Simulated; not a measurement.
# Tl2Pt2P2S6, PBE with spin-orbit coupling: a self-consistent calculation at fixed positions

Program: an electronic-structure code (development build), plane waves with its own PAW datasets. The cell is a known structure type with other elements put in, then strained and with its atoms displaced. It was generated, and needn't be a real material.

## Input

Lengths are in Å, energies in eV and positions fractional. Keys for the starting density, mixing and convergence are left out.

```yaml
crystal:
  lattice:
    - [5.970241, 3.556901, -0.042393]
    - [5.957218, -3.534661, -0.020441]
    - [-1.856774, -3.527266, -7.050868]
  atoms:
    - { symbol: Tl, position: [0.039627, 0.289882, 0.757386] }
    - { symbol: Tl, position: [0.941178, 0.731495, 0.231727] }
    - { symbol: Pt, position: [0.228433, 0.7696, 0.988403] }
    - { symbol: Pt, position: [0.750713, 0.245492, 0.017453] }
    - { symbol: P, position: [0.384823, 0.038488, 0.343937] }
    - { symbol: P, position: [0.594957, 0.98045, 0.644321] }
    - { symbol: S, position: [0.415448, 0.231252, 0.176265] }
    - { symbol: S, position: [0.5808, 0.756432, 0.812411] }
    - { symbol: S, position: [0.006417, 0.797171, 0.678922] }
    - { symbol: S, position: [0.528504, 0.668426, 0.335305] }
    - { symbol: S, position: [0.013183, 0.187415, 0.312369] }
    - { symbol: S, position: [0.479712, 0.309869, 0.683175] }
kpoints:
  mp_grid: { grid: [4, 3, 3], shift: [0.0, 0.0, 0.5] }
magnetization:
  noncollinear: true
  spin_orbit: true
scf:
  occupations: { method: fermi_dirac }
hamiltonian:
  pseudopotentials: { kind: paw_fr }
  xc: pbe
basis:
  ecutwfc: 420
```

## Result

- Free energy: -54999.4408 eV per cell, -4583.2867 eV per atom (its zero depends on the PAW datasets)
- Energy extrapolated to zero smearing: -54999.3130 eV per cell
- Valence electrons: 108
- k-points at the start of the run: 19
- Spin: spinor wavefunctions, with every site's spin moment under 0.01 μB

Electrons near each atom are the smooth valence density's integral over a sphere (radii in Å: Tl 1.40, Pt 1.40, P 1.39, S 1.32). The spheres may overlap, only waves up to 11 Å⁻¹ are summed, and the values aren't ionic charges.

| Atom | Electrons |
|---|---|
| Tl 1 | 11.12 |
| Tl 2 | 11.12 |
| Pt 3 | 16.75 |
| Pt 4 | 16.87 |
| P 5 | 5.13 |
| P 6 | 5.01 |
| S 7 | 5.34 |
| S 8 | 5.25 |
| S 9 | 5.26 |
| S 10 | 5.19 |
| S 11 | 5.49 |
| S 12 | 5.35 |

Long-wave Fourier components of the smooth valence density, as its integral over the cell times exp(-iG·r), in electrons:

| h k l | d, Å | Re | Im |
|---|---|---|---|
| 0 0 1 | 7.071 | 24.9 | -0.40 |
| 1 0 -1 | 5.839 | 1.85 | 0.41 |
| 0 1 0 | 5.838 | 5.59 | -0.34 |
| 1 1 0 | 5.777 | 14.8 | 0.38 |
| 1 0 0 | 5.332 | 8.35 | 0.55 |
| 0 1 1 | 5.295 | 6.45 | -1.68 |
| 1 1 -1 | 5.143 | 21.2 | 1.90 |
| 1 1 1 | 4.012 | 31.3 | 0.78 |
| 0 1 -1 | 3.984 | -7.20 | 1.40 |
| 1 0 -2 | 3.969 | -14.9 | 0.47 |
| 1 -1 -1 | 3.546 | -10.5 | -0.61 |
| 0 0 2 | 3.536 | -5.29 | -2.20 |
| 1 0 1 | 3.514 | 5.71 | 0.32 |
| 0 1 2 | 3.492 | -3.16 | 0.14 |

This state isn't known to be the ground state.
